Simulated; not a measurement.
# B4Er2C4, PBE: a self-consistent calculation at fixed positions

Program: an electronic-structure code (development build), plane waves with its own PAW datasets. The cell matches entry 1526169 of the Crystallography Open Database, at 1.039 times its volume per atom.

## Input

Lengths are in Å, energies in eV and positions fractional. Keys for the starting density, mixing and convergence are left out.

```yaml
crystal:
  lattice:
    - [5.401502, 0.0, 0.0]
    - [0.0, 5.401502, 0.0]
    - [0.0, 0.0, 3.551607]
  atoms:
    - { symbol: B, position: [0.3624, 0.8624, 0.5] }
    - { symbol: B, position: [0.1376, 0.3624, 0.5] }
    - { symbol: B, position: [0.6376, 0.1376, 0.5] }
    - { symbol: B, position: [0.8624, 0.6376, 0.5] }
    - { symbol: Er, position: [0.0, 0.0, 0.0] }
    - { symbol: Er, position: [0.5, 0.5, 0.0] }
    - { symbol: C, position: [0.1619, 0.6619, 0.5] }
    - { symbol: C, position: [0.3381, 0.1619, 0.5] }
    - { symbol: C, position: [0.8381, 0.3381, 0.5] }
    - { symbol: C, position: [0.6619, 0.8381, 0.5] }
kpoints:
  mp_grid: { grid: [4, 4, 5], shift: [0.0, 0.0, 0.0] }
magnetization:
  spin_polarized: false
scf:
  occupations: { method: fermi_dirac }
  lower_state_search: "off"
hamiltonian:
  pseudopotentials: { kind: paw }
  xc: pbe
basis:
  ecutwfc: 420
```

## Result

- Free energy: -25803.7630 eV per cell, -2580.3763 eV per atom (its zero depends on the PAW datasets)
- Energy extrapolated to zero smearing: -25803.2375 eV per cell
- Valence electrons: 72
- k-points at the start of the run: 18
- Spin: not polarised

Electrons near each atom are the smooth valence density's integral over a sphere (radii in Å: B 1.15, Er 1.40, C 1.06). The spheres may overlap, only waves up to 11 Å⁻¹ are summed, and the values aren't ionic charges.

| Atom | Electrons |
|---|---|
| B 1 | 3.73 |
| B 2 | 3.73 |
| B 3 | 3.73 |
| B 4 | 3.73 |
| Er 5 | 20.10 |
| Er 6 | 20.10 |
| C 7 | 4.26 |
| C 8 | 4.26 |
| C 9 | 4.26 |
| C 10 | 4.26 |

Long-wave Fourier components of the smooth valence density, as its integral over the cell times exp(-iG·r), in electrons:

| h k l | d, Å | Re | Im |
|---|---|---|---|
| 1 1 0 | 3.819 | 26.9 | 0.00 |
| 1 -1 0 | 3.819 | 26.9 | 0.00 |
| 0 0 1 | 3.552 | 14.1 | 0.00 |
| 0 2 0 | 2.701 | 22.3 | 0.00 |
| 2 0 0 | 2.701 | 22.3 | 0.00 |
| 1 1 1 | 2.601 | 30.4 | 0.00 |
| 1 1 -1 | 2.601 | 30.4 | 0.00 |
| 1 -1 1 | 2.601 | 30.4 | 0.00 |
| 1 -1 -1 | 2.601 | 30.4 | 0.00 |
| 1 2 0 | 2.416 | -2.89 | 0.00 |
| 1 -2 0 | 2.416 | 2.89 | 0.00 |
| 2 1 0 | 2.416 | 2.89 | 0.00 |
| 2 -1 0 | 2.416 | -2.89 | 0.00 |
| 0 2 1 | 2.150 | 25.4 | 0.00 |

This state isn't known to be the ground state.
